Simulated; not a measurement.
# Ca2Be2S2O8, r2SCAN: a self-consistent calculation at fixed positions

Program: an electronic-structure code (development build), plane waves with its own PAW datasets. The cell is a known structure type with other elements put in, at an estimated volume. It was generated, and needn't be a real material.

## Input

Lengths are in Å, energies in eV and positions fractional. Keys for the starting density, mixing and convergence are left out.

```yaml
crystal:
  lattice:
    - [2.479522, 4.294654, 0.0]
    - [-2.479522, 4.294654, 0.0]
    - [0.0, 0.0, 8.243148]
  atoms:
    - { symbol: Ca, position: [0.0, 0.0, 0.0] }
    - { symbol: Ca, position: [0.0, 0.0, 0.5] }
    - { symbol: Be, position: [0.33333, 0.33334, 0.311] }
    - { symbol: Be, position: [0.66667, 0.66666, 0.811] }
    - { symbol: S, position: [0.33333, 0.33334, 0.70785] }
    - { symbol: S, position: [0.66667, 0.66666, 0.20785] }
    - { symbol: O, position: [0.33333, 0.33334, 0.5411] }
    - { symbol: O, position: [0.66667, 0.66666, 0.0411] }
    - { symbol: O, position: [0.3589, 0.0622, 0.7615] }
    - { symbol: O, position: [0.9378, 0.4211, 0.2615] }
    - { symbol: O, position: [0.5789, 0.3589, 0.7615] }
    - { symbol: O, position: [0.6411, 0.9378, 0.2615] }
    - { symbol: O, position: [0.0622, 0.5789, 0.7615] }
    - { symbol: O, position: [0.4211, 0.6411, 0.2615] }
kpoints:
  mp_grid: { grid: [4, 4, 3], shift: [0.0, 0.0, 0.0] }
magnetization:
  spin_polarized: false
scf:
  occupations: { method: gaussian, width: 0.2844 }
  lower_state_search: "off"
hamiltonian:
  pseudopotentials: { kind: paw }
  xc: r2scan
basis:
  ecutwfc: 500
```

## Result

- Free energy: -10179.9224 eV per cell, -727.1373 eV per atom (its zero depends on the PAW datasets)
- Energy extrapolated to zero smearing: -10179.8409 eV per cell
- Valence electrons: 84
- k-points at the start of the run: 8
- Spin: not polarised

Electrons near each atom are the smooth valence density's integral over a sphere (radii in Å: Ca 1.40, Be 1.31, S 1.32, O 0.95). The spheres may overlap, only waves up to 11 Å⁻¹ are summed, and the values aren't ionic charges.

| Atom | Electrons |
|---|---|
| Ca 1 | 8.44 |
| Ca 2 | 8.44 |
| Be 3 | 2.20 |
| Be 4 | 2.20 |
| S 5 | 12.76 |
| S 6 | 12.76 |
| O 7 | 6.18 |
| O 8 | 6.18 |
| O 9 | 6.21 |
| O 10 | 6.21 |
| O 11 | 6.21 |
| O 12 | 6.21 |
| O 13 | 6.21 |
| O 14 | 6.21 |

Long-wave Fourier components of the smooth valence density, as its integral over the cell times exp(-iG·r), in electrons:

| h k l | d, Å | Re | Im |
|---|---|---|---|
| 0 1 0 | 4.295 | -1.79 | 0.00 |
| 1 0 0 | 4.295 | -1.79 | 0.00 |
| 1 1 0 | 4.295 | -1.79 | 0.00 |
| 0 0 2 | 4.122 | -14.3 | -3.39 |
| 0 1 1 | 3.809 | 13.1 | 9.40 |
| 0 1 -1 | 3.809 | -13.1 | 9.40 |
| 1 0 1 | 3.809 | 13.1 | 9.40 |
| 1 0 -1 | 3.809 | -13.1 | 9.40 |
| 1 1 1 | 3.809 | -13.1 | -9.40 |
| 1 1 -1 | 3.809 | 13.1 | -9.40 |
| 0 1 2 | 2.974 | 14.6 | 2.44 |
| 0 1 -2 | 2.974 | 14.6 | -2.44 |
| 1 0 2 | 2.974 | 14.6 | 2.44 |
| 1 0 -2 | 2.974 | 14.6 | -2.44 |

This state isn't known to be the ground state.
